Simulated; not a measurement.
# F6Pd2, r2SCAN +U: a self-consistent calculation at fixed positions

Program: an electronic-structure code (development build), plane waves with its own PAW datasets. The cell is strained, with displaced atoms. It was generated, and needn't be a real material.

## Input

Lengths are in Å, energies in eV and positions fractional. Keys for the starting density, mixing and convergence are left out.

```yaml
crystal:
  lattice:
    - [2.24985, -1.672229, -4.250242]
    - [0.090291, 2.755523, -4.16714]
    - [3.279163, 1.812939, 4.225316]
  atoms:
    - { symbol: F, position: [0.909482, 0.573353, 0.708363] }
    - { symbol: F, position: [0.2388, 0.891431, 0.755562] }
    - { symbol: F, position: [0.599297, 0.25736, 0.773348] }
    - { symbol: F, position: [0.080597, 0.413574, 0.233806] }
    - { symbol: F, position: [0.769752, 0.044694, 0.24798] }
    - { symbol: F, position: [0.410429, 0.746559, 0.251305] }
    - { symbol: Pd, position: [0.004443, 0.992596, 0.01167] }
    - { symbol: Pd, position: [0.512377, 0.490063, 0.504225] }
kpoints:
  mp_grid: { grid: [5, 5, 4], shift: [0.5, 0.5, 0.5] }
magnetization:
  spin_polarized: true
scf:
  occupations: { method: fermi_dirac }
hamiltonian:
  pseudopotentials: { kind: paw }
  xc: r2scan
  hubbard:
    projectors: all-electron-ortho-atomic
    sites: [{ species: Pd, l: d, u_eff: 3.45 }]
    double_counting: amf
basis:
  ecutwfc: 500
```

## Result

- Free energy: -18826.1962 eV per cell, -2353.2745 eV per atom (its zero depends on the PAW datasets)
- Energy extrapolated to zero smearing: -18826.1953 eV per cell
- Valence electrons: 78
- k-points at the start of the run: 50
- Spin: collinear
- Total spin moment of the cell: about 0.0 μB

Electrons near each atom are the smooth valence density's integral over a sphere (radii in Å: F 0.96, Pd 1.40). The spheres may overlap, only waves up to 11 Å⁻¹ are summed, and the values aren't ionic charges. The spin moments are the program's own, from other spheres that don't overlap.

| Atom | Electrons | Spin moment, μB |
|---|---|---|
| F 1 | 6.70 | -0.05 |
| F 2 | 6.70 | 0.04 |
| F 3 | 6.72 | 0.03 |
| F 4 | 6.68 | -0.08 |
| F 5 | 6.68 | 0.04 |
| F 6 | 6.73 | 0.04 |
| Pd 7 | 17.25 | -0.56 |
| Pd 8 | 17.03 | 0.57 |

Long-wave Fourier components of the smooth valence density, as the integral over the cell of the density times exp(-iG·r), in electrons:

| h k l | d, Å | Re | Im |
|---|---|---|---|
| 0 0 1 | 4.814 | 0.15 | -0.94 |
| 1 1 -1 | 4.211 | 0.88 | -0.49 |
| 0 1 0 | 4.122 | -0.46 | 1.52 |
| 1 0 0 | 4.112 | 1.65 | 1.28 |
| 1 0 -1 | 3.780 | 25.3 | -0.40 |
| 1 1 0 | 3.756 | 27.5 | 0.00 |
| 0 1 -1 | 3.612 | 25.6 | 2.16 |
| 0 1 1 | 2.802 | 23.0 | -2.66 |
| 1 1 -2 | 2.793 | 20.3 | -2.55 |
| 1 0 1 | 2.726 | 19.0 | -3.16 |
| 2 1 -1 | 2.545 | 4.80 | -0.66 |
| 1 2 -1 | 2.496 | 4.62 | 0.59 |
| 1 -1 0 | 2.461 | 5.54 | -1.10 |
| 1 0 -2 | 2.446 | -1.32 | 5.34 |

This state isn't known to be the ground state.
